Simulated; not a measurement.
# S4Co2Cs2, r2SCAN +U: a self-consistent calculation at fixed positions

Program: an electronic-structure code (development build), plane waves with its own PAW datasets. The cell is a known structure type with other elements put in, at an estimated volume. It was generated, and needn't be a real material.

## Input

Lengths are in Å, energies in eV and positions fractional. Keys for the starting density, mixing and convergence are left out.

```yaml
crystal:
  lattice:
    - [3.64276662, 5.82842658, 0.0]
    - [3.64276662, -5.82842658, 0.0]
    - [2.13552931, 0.0, -5.15562647]
  atoms:
    - { symbol: S, position: [0.306, 0.084, 0.9] }
    - { symbol: S, position: [0.916, 0.694, 0.6] }
    - { symbol: S, position: [0.694, 0.916, 0.1] }
    - { symbol: S, position: [0.084, 0.306, 0.4] }
    - { symbol: Co, position: [0.992, 0.008, 0.75], spin: -1.0 }
    - { symbol: Co, position: [0.008, 0.992, 0.25], spin: -1.0 }
    - { symbol: Cs, position: [0.355, 0.645, 0.75] }
    - { symbol: Cs, position: [0.645, 0.355, 0.25] }
kpoints:
  mp_grid: { grid: [3, 3, 4], shift: [0.0, 0.0, 0.0] }
magnetization:
  spin_polarized: true
scf:
  occupations: { method: tetrahedron }
hamiltonian:
  pseudopotentials: { kind: paw }
  xc: r2scan
  hubbard:
    projectors: all-electron-ortho-atomic
    sites: [{ species: Co, l: d, u_eff: 4.87 }]
basis:
  ecutwfc: 500
```

## Result

- Free energy: -25260.6047 eV per cell, -3157.5756 eV per atom (its zero depends on the PAW datasets)
- Valence electrons: 76
- Spin: collinear
- Total spin moment of the cell: about -4.0 μB

Electrons near each atom are the smooth valence density's integral over a sphere (radii in Å: S 1.32, Co 1.39, Cs 1.40). The spheres may overlap, only waves up to 11 Å⁻¹ are summed, and the values aren't ionic charges. The spin moments are the program's own, from other spheres that don't overlap.

| Atom | Electrons | Spin moment, μB |
|---|---|---|
| S 1 | 5.31 | 0.20 |
| S 2 | 5.31 | 0.20 |
| S 3 | 5.31 | 0.20 |
| S 4 | 5.31 | 0.20 |
| Co 5 | 16.45 | -2.45 |
| Co 6 | 16.45 | -2.45 |
| Cs 7 | 6.69 | 0.00 |
| Cs 8 | 6.69 | 0.00 |

Long-wave Fourier components of the smooth valence density, as its integral over the cell times exp(-iG·r), in electrons:

| h k l | d, Å | Re | Im |
|---|---|---|---|
| 0 1 0 | 5.829 | 27.8 | 0.00 |
| 1 0 0 | 5.829 | 27.8 | 0.00 |
| 1 -1 0 | 5.828 | 30.8 | 0.00 |
| 0 1 1 | 4.714 | -0.85 | 0.00 |
| 1 0 1 | 4.714 | 0.85 | 0.00 |
| 1 -1 1 | 3.862 | -2.78 | 0.00 |
| 1 -1 -1 | 3.862 | 2.78 | 0.00 |
| 1 1 0 | 3.365 | 24.0 | 0.00 |
| 1 -2 0 | 3.365 | 30.4 | 0.00 |
| 2 -1 0 | 3.365 | 30.4 | 0.00 |
| 0 1 -1 | 3.350 | 12.2 | 0.00 |
| 1 0 -1 | 3.350 | -12.2 | 0.00 |
| 1 -2 -1 | 3.103 | 6.74 | 0.00 |
| 2 -1 1 | 3.103 | -6.74 | 0.00 |

This state isn't known to be the ground state.
